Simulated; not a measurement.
# NiSi7C8, r2SCAN: a self-consistent calculation at fixed positions

Program: an electronic-structure code (development build), plane waves with its own PAW datasets. The cell is a crystal's, with a point defect. It was generated, and needn't be a real material.

## Input

Lengths are in Å, energies in eV and positions fractional. Keys for the starting density, mixing and convergence are left out.

```yaml
crystal:
  lattice:
    - [0.0, 4.31686947, 4.31686947]
    - [4.31686947, 0.0, 4.31686947]
    - [4.31686947, 4.31686947, 0.0]
  atoms:
    - { symbol: Ni, position: [0.0, 0.0, 0.0], spin: 3.0 }
    - { symbol: Si, position: [0.0, 0.0, 0.5] }
    - { symbol: Si, position: [0.0, 0.5, 0.0] }
    - { symbol: Si, position: [0.0, 0.5, 0.5] }
    - { symbol: Si, position: [0.5, 0.0, 0.0] }
    - { symbol: Si, position: [0.5, 0.0, 0.5] }
    - { symbol: Si, position: [0.5, 0.5, 0.0] }
    - { symbol: Si, position: [0.5, 0.5, 0.5] }
    - { symbol: C, position: [0.125, 0.125, 0.125] }
    - { symbol: C, position: [0.125, 0.125, 0.625] }
    - { symbol: C, position: [0.125, 0.625, 0.125] }
    - { symbol: C, position: [0.125, 0.625, 0.625] }
    - { symbol: C, position: [0.625, 0.125, 0.125] }
    - { symbol: C, position: [0.625, 0.125, 0.625] }
    - { symbol: C, position: [0.625, 0.625, 0.125] }
    - { symbol: C, position: [0.625, 0.625, 0.625] }
kpoints:
  mp_grid: { grid: [4, 4, 4], shift: [0.0, 0.0, 0.0] }
magnetization:
  spin_polarized: true
scf:
  occupations: { method: fermi_dirac }
hamiltonian:
  pseudopotentials: { kind: paw }
  xc: r2scan
basis:
  ecutwfc: 500
total_charge: -1
```

## Result

- Free energy: -12321.5268 eV per cell, -770.0954 eV per atom (its zero depends on the PAW datasets)
- Energy extrapolated to zero smearing: -12321.4646 eV per cell
- Valence electrons: 79
- k-points at the start of the run: 8
- Spin: collinear
- Total spin moment of the cell: about 0.6 μB

Electrons near each atom are the smooth valence density's integral over a sphere (radii in Å: Ni 1.38, Si 1.40, C 1.06). The spheres may overlap, only waves up to 11 Å⁻¹ are summed, and the values aren't ionic charges. The spin moments are the program's own, from other spheres that don't overlap.

| Atom | Electrons | Spin moment, μB |
|---|---|---|
| Ni 1 | 18.85 | 0.31 |
| Si 2 | 4.71 | 0.00 |
| Si 3 | 4.71 | 0.00 |
| Si 4 | 4.71 | 0.00 |
| Si 5 | 4.71 | 0.00 |
| Si 6 | 4.71 | 0.00 |
| Si 7 | 4.71 | 0.00 |
| Si 8 | 4.69 | 0.00 |
| C 9 | 4.28 | 0.03 |
| C 10 | 4.28 | 0.03 |
| C 11 | 4.28 | 0.03 |
| C 12 | 4.37 | 0.00 |
| C 13 | 4.28 | 0.03 |
| C 14 | 4.37 | 0.00 |
| C 15 | 4.37 | 0.00 |
| C 16 | 4.37 | 0.00 |

Long-wave Fourier components of the smooth valence density, as its integral over the cell times exp(-iG·r), in electrons:

| h k l | d, Å | Re | Im |
|---|---|---|---|
| 0 0 1 | 4.985 | 13.6 | -0.04 |
| 0 1 0 | 4.985 | 13.6 | -0.04 |
| 1 0 0 | 4.985 | 13.6 | -0.04 |
| 1 1 1 | 4.985 | 13.6 | 0.04 |
| 0 1 1 | 4.317 | 13.4 | 0.00 |
| 1 0 1 | 4.317 | 13.4 | 0.00 |
| 1 1 0 | 4.317 | 13.4 | 0.00 |
| 0 1 -1 | 3.053 | 12.6 | 0.00 |
| 1 0 -1 | 3.053 | 12.6 | 0.00 |
| 1 1 2 | 3.053 | 12.6 | 0.00 |
| 1 2 1 | 3.053 | 12.6 | 0.00 |
| 1 -1 0 | 3.053 | 12.6 | 0.00 |
| 2 1 1 | 3.053 | 12.6 | 0.00 |
| 0 1 2 | 2.603 | 12.0 | 0.09 |

This state isn't known to be the ground state.
